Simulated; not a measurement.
# Ga2La, PBE: a self-consistent calculation at fixed positions

Program: an electronic-structure code (development build), plane waves with its own PAW datasets. The cell is strained, with displaced atoms. It was generated, and needn't be a real material.

## Input

Lengths are in Å, energies in eV and positions fractional. Keys for the starting density, mixing and convergence are left out.

```yaml
crystal:
  lattice:
    - [4.278505, -0.071651, -0.158761]
    - [-2.201305, 3.764933, 0.045171]
    - [-0.162289, -0.040379, 4.435067]
  atoms:
    - { symbol: Ga, position: [0.328, 0.667465, 0.511079] }
    - { symbol: Ga, position: [0.659133, 0.327457, 0.491248] }
    - { symbol: La, position: [0.000984, 0.994598, 0.99893] }
kpoints:
  mp_grid: { grid: [5, 5, 4], shift: [0.0, 0.0, 0.5] }
magnetization:
  spin_polarized: false
scf:
  occupations: { method: fermi_dirac }
  lower_state_search: "off"
hamiltonian:
  pseudopotentials: { kind: paw }
  xc: pbe
basis:
  ecutwfc: 420
```

## Result

- Free energy: -13818.1536 eV per cell, -4606.0512 eV per atom (its zero depends on the PAW datasets)
- Energy extrapolated to zero smearing: -13818.1274 eV per cell
- Valence electrons: 37
- k-points at the start of the run: 50
- Spin: not polarised

Electrons near each atom are the smooth valence density's integral over a sphere (radii in Å: Ga 1.40, La 1.40). The spheres may overlap, only waves up to 11 Å⁻¹ are summed, and the values aren't ionic charges.

| Atom | Electrons |
|---|---|
| Ga 1 | 12.23 |
| Ga 2 | 12.23 |
| La 3 | 8.17 |

Long-wave Fourier components of the smooth valence density, as the integral over the cell of the density times exp(-iG·r), in electrons:

| h k l | d, Å | Re | Im |
|---|---|---|---|
| 0 0 1 | 4.425 | -14.9 | 0.20 |
| 1 -1 0 | 3.760 | -4.95 | -0.48 |
| 0 1 0 | 3.727 | -4.35 | 0.03 |
| 1 0 0 | 3.650 | -4.88 | -0.45 |
| 1 -1 -1 | 2.947 | 14.0 | 0.15 |
| 1 0 -1 | 2.923 | 11.9 | 0.34 |
| 0 1 -1 | 2.879 | 13.2 | 0.32 |
| 0 1 1 | 2.823 | 11.0 | 0.21 |
| 1 -1 1 | 2.791 | 11.4 | 0.03 |
| 1 0 1 | 2.720 | 12.8 | 0.32 |
| 0 0 2 | 2.213 | 16.7 | -0.19 |
| 1 -2 0 | 2.180 | 16.6 | -0.02 |
| 2 -1 0 | 2.134 | 16.2 | 0.85 |
| 1 1 0 | 2.116 | 16.1 | 0.86 |

This state isn't known to be the ground state.
